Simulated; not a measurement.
# Sr2F2Cr2P2, r2SCAN: a self-consistent calculation at fixed positions

Program: an electronic-structure code (development build), plane waves with its own PAW datasets. The cell is a known structure type with other elements put in, at an estimated volume. It was generated, and needn't be a real material.

## Input

Lengths are in Å, energies in eV and positions fractional. Keys for the starting density, mixing and convergence are left out.

```yaml
crystal:
  lattice:
    - [3.954441, 0.0, 0.0]
    - [0.0, 3.954441, 0.0]
    - [0.0, 0.0, 8.839049]
  atoms:
    - { symbol: Sr, position: [0.25, 0.25, 0.3424] }
    - { symbol: Sr, position: [0.75, 0.75, 0.6576] }
    - { symbol: F, position: [0.25, 0.75, 0.5] }
    - { symbol: F, position: [0.75, 0.25, 0.5] }
    - { symbol: Cr, position: [0.25, 0.75, 0.0], spin: 3.0 }
    - { symbol: Cr, position: [0.75, 0.25, 0.0], spin: 3.0 }
    - { symbol: P, position: [0.75, 0.75, 0.1642] }
    - { symbol: P, position: [0.25, 0.25, 0.8358] }
kpoints:
  mp_grid: { grid: [5, 5, 2], shift: [0.0, 0.0, 0.5] }
magnetization:
  spin_polarized: true
scf:
  occupations: { method: cold, width: 0.1875 }
hamiltonian:
  pseudopotentials: { kind: paw }
  xc: r2scan
basis:
  ecutwfc: 500
```

## Result

- Free energy: -17024.4598 eV per cell, -2128.0575 eV per atom (its zero depends on the PAW datasets)
- Energy extrapolated to zero smearing: -17024.4557 eV per cell
- Valence electrons: 72
- k-points at the start of the run: 25 (the crystal's symmetry wasn't imposed)
- Spin: collinear
- Total spin moment of the cell: about 0.0 μB

Electrons near each atom are the smooth valence density's integral over a sphere (radii in Å: Sr 1.40, F 0.96, Cr 1.40, P 1.39). The spheres may overlap, only waves up to 11 Å⁻¹ are summed, and the values aren't ionic charges. The spin moments are the program's own, from other spheres that don't overlap.

| Atom | Electrons | Spin moment, μB |
|---|---|---|
| Sr 1 | 8.10 | 0.00 |
| Sr 2 | 8.10 | 0.00 |
| F 3 | 6.78 | -0.01 |
| F 4 | 6.78 | 0.01 |
| Cr 5 | 13.39 | 2.84 |
| Cr 6 | 13.39 | -2.84 |
| P 7 | 4.75 | 0.00 |
| P 8 | 4.75 | 0.00 |

Long-wave Fourier components of the smooth valence density, as its integral over the cell times exp(-iG·r), in electrons:

| h k l | d, Å | Re | Im |
|---|---|---|---|
| 0 0 1 | 8.839 | 7.69 | 0.00 |
| 0 0 2 | 4.420 | 27.1 | 0.00 |
| 0 1 1 | 3.610 | -5.03 | 0.00 |
| 0 1 -1 | 3.610 | 5.03 | 0.00 |
| 1 0 1 | 3.610 | -5.03 | 0.00 |
| 1 0 -1 | 3.610 | 5.03 | 0.00 |
| 0 1 2 | 2.947 | 11.4 | 0.00 |
| 0 1 -2 | 2.947 | -11.4 | 0.00 |
| 1 0 2 | 2.947 | 11.4 | 0.00 |
| 1 0 -2 | 2.947 | -11.4 | 0.00 |
| 0 0 3 | 2.946 | 13.0 | 0.00 |
| 1 1 0 | 2.796 | 16.9 | 0.00 |
| 1 -1 0 | 2.796 | -16.9 | 0.00 |
| 1 1 1 | 2.666 | 9.88 | 0.00 |

This state isn't known to be the ground state.
